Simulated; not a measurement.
# CaB6, PBEsol: a self-consistent calculation at fixed positions

Program: an electronic-structure code (development build), plane waves with its own PAW datasets. The cell matches entry 1010302 of the Crystallography Open Database, at 1.014 times its volume per atom.

## Input

Lengths are in Å, energies in eV and positions fractional. Keys for the starting density, mixing and convergence are left out.

```yaml
crystal:
  lattice:
    - [4.169288, 0.0, 0.0]
    - [0.0, 4.169288, 0.0]
    - [0.0, 0.0, 4.169288]
  atoms:
    - { symbol: Ca, position: [0.0, 0.0, 0.0] }
    - { symbol: B, position: [0.5, 0.5, 0.2] }
    - { symbol: B, position: [0.5, 0.5, 0.8] }
    - { symbol: B, position: [0.2, 0.5, 0.5] }
    - { symbol: B, position: [0.8, 0.5, 0.5] }
    - { symbol: B, position: [0.5, 0.2, 0.5] }
    - { symbol: B, position: [0.5, 0.8, 0.5] }
kpoints:
  mp_grid: { grid: [4, 4, 4], shift: [0.5, 0.5, 0.5] }
magnetization:
  spin_polarized: false
scf:
  occupations: { method: fermi_dirac, width: 0.0784 }
  lower_state_search: "off"
hamiltonian:
  pseudopotentials: { kind: paw }
  xc: pbesol
basis:
  ecutwfc: 420
```

## Result

- Free energy: -2712.4965 eV per cell, -387.4995 eV per atom (its zero depends on the PAW datasets)
- Energy extrapolated to zero smearing: -2712.4965 eV per cell
- Valence electrons: 28
- k-points at the start of the run: 4
- Spin: not polarised

Electrons near each atom are the smooth valence density's integral over a sphere (radii in Å: Ca 1.40, B 1.15). The spheres may overlap, only waves up to 11 Å⁻¹ are summed, and the values aren't ionic charges.

| Atom | Electrons |
|---|---|
| Ca 1 | 8.34 |
| B 2 | 3.51 |
| B 3 | 3.51 |
| B 4 | 3.51 |
| B 5 | 3.51 |
| B 6 | 3.51 |
| B 7 | 3.51 |

Long-wave Fourier components of the smooth valence density, as its integral over the cell times exp(-iG·r), in electrons:

| h k l | d, Å | Re | Im |
|---|---|---|---|
| 0 0 1 | 4.169 | 0.05 | 0.00 |
| 0 1 0 | 4.169 | 0.05 | 0.00 |
| 1 0 0 | 4.169 | 0.05 | 0.00 |
| 0 1 1 | 2.948 | 6.51 | 0.00 |
| 0 1 -1 | 2.948 | 6.51 | 0.00 |
| 1 0 1 | 2.948 | 6.51 | 0.00 |
| 1 0 -1 | 2.948 | 6.51 | 0.00 |
| 1 1 0 | 2.948 | 6.51 | 0.00 |
| 1 -1 0 | 2.948 | 6.51 | 0.00 |
| 1 1 1 | 2.407 | 6.35 | 0.00 |
| 1 1 -1 | 2.407 | 6.35 | 0.00 |
| 1 -1 1 | 2.407 | 6.35 | 0.00 |
| 1 -1 -1 | 2.407 | 6.35 | 0.00 |
| 0 0 2 | 2.085 | 5.25 | 0.00 |

This state isn't known to be the ground state.
